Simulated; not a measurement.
# O2Br3Cr7, PBE +U: a self-consistent calculation at fixed positions

Program: an electronic-structure code (development build), plane waves with its own PAW datasets. The cell is a known structure type with other elements put in, at an estimated volume. It was generated, and needn't be a real material.

## Input

Lengths are in Å, energies in eV and positions fractional. Keys for the starting density, mixing and convergence are left out.

```yaml
crystal:
  lattice:
    - [0.0, 4.08089253, 0.0]
    - [4.08089253, 0.0, 0.0]
    - [2.04044576, 2.04044576, -10.92789142]
  atoms:
    - { symbol: O, position: [0.0933, 0.0933, 0.8134], spin: 0.0 }
    - { symbol: O, position: [0.9067, 0.9067, 0.1866], spin: 0.0 }
    - { symbol: Br, position: [0.3134, 0.3134, 0.3732], spin: 0.0 }
    - { symbol: Br, position: [0.6866, 0.6866, 0.6268], spin: 0.0 }
    - { symbol: Cr, position: [0.5933, 0.0933, 0.8134], spin: 3.0 }
    - { symbol: Cr, position: [0.0933, 0.5933, 0.8134], spin: 3.0 }
    - { symbol: Cr, position: [0.4067, 0.9067, 0.1866], spin: 3.0 }
    - { symbol: Cr, position: [0.9067, 0.4067, 0.1866], spin: 3.0 }
    - { symbol: Cr, position: [0.0, 0.0, 0.0], spin: 3.0 }
    - { symbol: Br, position: [0.5, 0.5, 0.0], spin: 0.0 }
    - { symbol: Cr, position: [0.1865, 0.1865, 0.627], spin: 3.0 }
    - { symbol: Cr, position: [0.8135, 0.8135, 0.373], spin: 3.0 }
kpoints:
  mp_grid: { grid: [5, 5, 2], shift: [0.5, 0.5, 0.0] }
magnetization:
  spin_polarized: true
scf:
  occupations: { method: cold, width: 0.1117 }
hamiltonian:
  pseudopotentials: { kind: paw }
  xc: pbe
  hubbard:
    projectors: all-electron-ortho-atomic
    sites: [{ species: Cr, l: d, u_eff: 6.0 }]
basis:
  ecutwfc: 420
```

## Result

- Free energy: -33109.7503 eV per cell, -2759.1459 eV per atom (its zero depends on the PAW datasets)
- Energy extrapolated to zero smearing: -33109.7498 eV per cell
- Valence electrons: 131
- k-points at the start of the run: 26 (the crystal's symmetry wasn't imposed)
- Spin: collinear
- Total spin moment of the cell: about 5.0 μB

Electrons near each atom are the smooth valence density's integral over a sphere (radii in Å: O 0.95, Br 1.40, Cr 1.40). The spheres may overlap, only waves up to 11 Å⁻¹ are summed, and the values aren't ionic charges. The spin moments are the program's own, from other spheres that don't overlap.

| Atom | Electrons | Spin moment, μB |
|---|---|---|
| O 1 | 5.87 | 0.01 |
| O 2 | 5.87 | -0.03 |
| Br 3 | 6.21 | 0.03 |
| Br 4 | 6.21 | 0.06 |
| Cr 5 | 13.49 | -3.47 |
| Cr 6 | 13.50 | 3.48 |
| Cr 7 | 13.49 | 3.48 |
| Cr 8 | 13.49 | 3.49 |
| Cr 9 | 13.50 | -3.47 |
| Br 10 | 6.28 | 0.00 |
| Cr 11 | 13.21 | 3.55 |
| Cr 12 | 13.21 | -3.53 |

Long-wave Fourier components of the smooth valence density, as its integral over the cell times exp(-iG·r), in electrons:

| h k l | d, Å | Re | Im |
|---|---|---|---|
| 0 0 1 | 10.928 | 17.6 | 0.01 |
| 0 0 2 | 5.464 | -25.1 | 0.00 |
| 0 1 0 | 4.012 | 20.6 | 0.00 |
| 1 0 0 | 4.012 | 20.6 | 0.01 |
| 0 1 1 | 4.012 | 20.6 | 0.00 |
| 1 0 1 | 4.012 | 20.6 | -0.01 |
| 0 0 3 | 3.643 | -13.0 | -0.01 |
| 0 1 -1 | 3.560 | -7.65 | 0.02 |
| 1 0 -1 | 3.560 | -7.61 | 0.00 |
| 0 1 2 | 3.560 | -7.65 | -0.02 |
| 1 0 2 | 3.560 | -7.61 | 0.00 |
| 0 1 -2 | 2.983 | 10.1 | 0.03 |
| 1 0 -2 | 2.983 | 10.1 | -0.03 |
| 0 1 3 | 2.983 | 10.1 | -0.03 |

This state isn't known to be the ground state.
